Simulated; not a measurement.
# Cd4Pd4Y4, PBE: a self-consistent calculation at fixed positions

Program: an electronic-structure code (development build), plane waves with its own PAW datasets. The cell is a known structure type with other elements put in, then strained and with its atoms displaced. It was generated, and needn't be a real material.

## Input

Lengths are in Å, energies in eV and positions fractional. Keys for the starting density, mixing and convergence are left out.

```yaml
crystal:
  lattice:
    - [7.199994, -0.059967, -0.050005]
    - [-0.035358, 4.216616, 0.006869]
    - [-0.057902, 0.013489, 8.175396]
  atoms:
    - { symbol: Cd, position: [0.156833, 0.294416, 0.062558] }
    - { symbol: Cd, position: [0.344508, 0.718819, 0.553573] }
    - { symbol: Cd, position: [0.641332, 0.255566, 0.420415] }
    - { symbol: Cd, position: [0.886959, 0.759747, 0.935412] }
    - { symbol: Pd, position: [0.277746, 0.238014, 0.34467] }
    - { symbol: Pd, position: [0.210621, 0.738453, 0.878434] }
    - { symbol: Pd, position: [0.734868, 0.224439, 0.131064] }
    - { symbol: Pd, position: [0.724393, 0.719525, 0.638034] }
    - { symbol: "Y", position: [0.038677, 0.307491, 0.696207] }
    - { symbol: "Y", position: [0.45317, 0.80433, 0.199197] }
    - { symbol: "Y", position: [0.538644, 0.325233, 0.822541] }
    - { symbol: "Y", position: [0.977793, 0.743416, 0.319704] }
kpoints:
  mp_grid: { grid: [3, 4, 3], shift: [0.5, 0.5, 0.5] }
magnetization:
  spin_polarized: false
scf:
  occupations: { method: fermi_dirac }
  lower_state_search: "off"
hamiltonian:
  pseudopotentials: { kind: paw }
  xc: pbe
basis:
  ecutwfc: 420
```

## Result

- Free energy: -76308.9328 eV per cell, -6359.0777 eV per atom (its zero depends on the PAW datasets)
- Energy extrapolated to zero smearing: -76308.8048 eV per cell
- Valence electrons: 196
- k-points at the start of the run: 18
- Spin: not polarised

Electrons near each atom are the smooth valence density's integral over a sphere (radii in Å: Cd 1.40, Pd 1.40, Y 1.40). The spheres may overlap, only waves up to 11 Å⁻¹ are summed, and the values aren't ionic charges.

| Atom | Electrons |
|---|---|
| Cd 1 | 19.15 |
| Cd 2 | 18.97 |
| Cd 3 | 19.04 |
| Cd 4 | 19.09 |
| Pd 5 | 17.60 |
| Pd 6 | 17.64 |
| Pd 7 | 17.43 |
| Pd 8 | 17.42 |
| Y 9 | 8.94 |
| Y 10 | 9.05 |
| Y 11 | 8.90 |
| Y 12 | 8.83 |

Long-wave Fourier components of the smooth valence density, as its integral over the cell times exp(-iG·r), in electrons:

| h k l | d, Å | Re | Im |
|---|---|---|---|
| 0 0 1 | 8.175 | 3.68 | -4.55 |
| 1 0 0 | 7.199 | -0.54 | -5.29 |
| 1 0 -1 | 5.440 | 35.2 | -10.8 |
| 1 0 1 | 5.365 | 29.9 | 5.55 |
| 0 1 0 | 4.216 | -11.3 | 1.07 |
| 0 0 2 | 4.087 | 15.1 | 5.29 |
| 0 1 1 | 3.752 | -39.4 | -12.7 |
| 0 1 -1 | 3.742 | 44.1 | 8.56 |
| 1 -1 0 | 3.665 | -4.40 | -4.77 |
| 1 1 0 | 3.612 | 1.33 | 14.4 |
| 2 0 0 | 3.599 | -39.6 | -8.91 |
| 1 0 -2 | 3.576 | -10.2 | -7.02 |
| 1 0 2 | 3.533 | 16.6 | 0.67 |
| 1 -1 -1 | 3.357 | 4.92 | -5.90 |

This state isn't known to be the ground state.
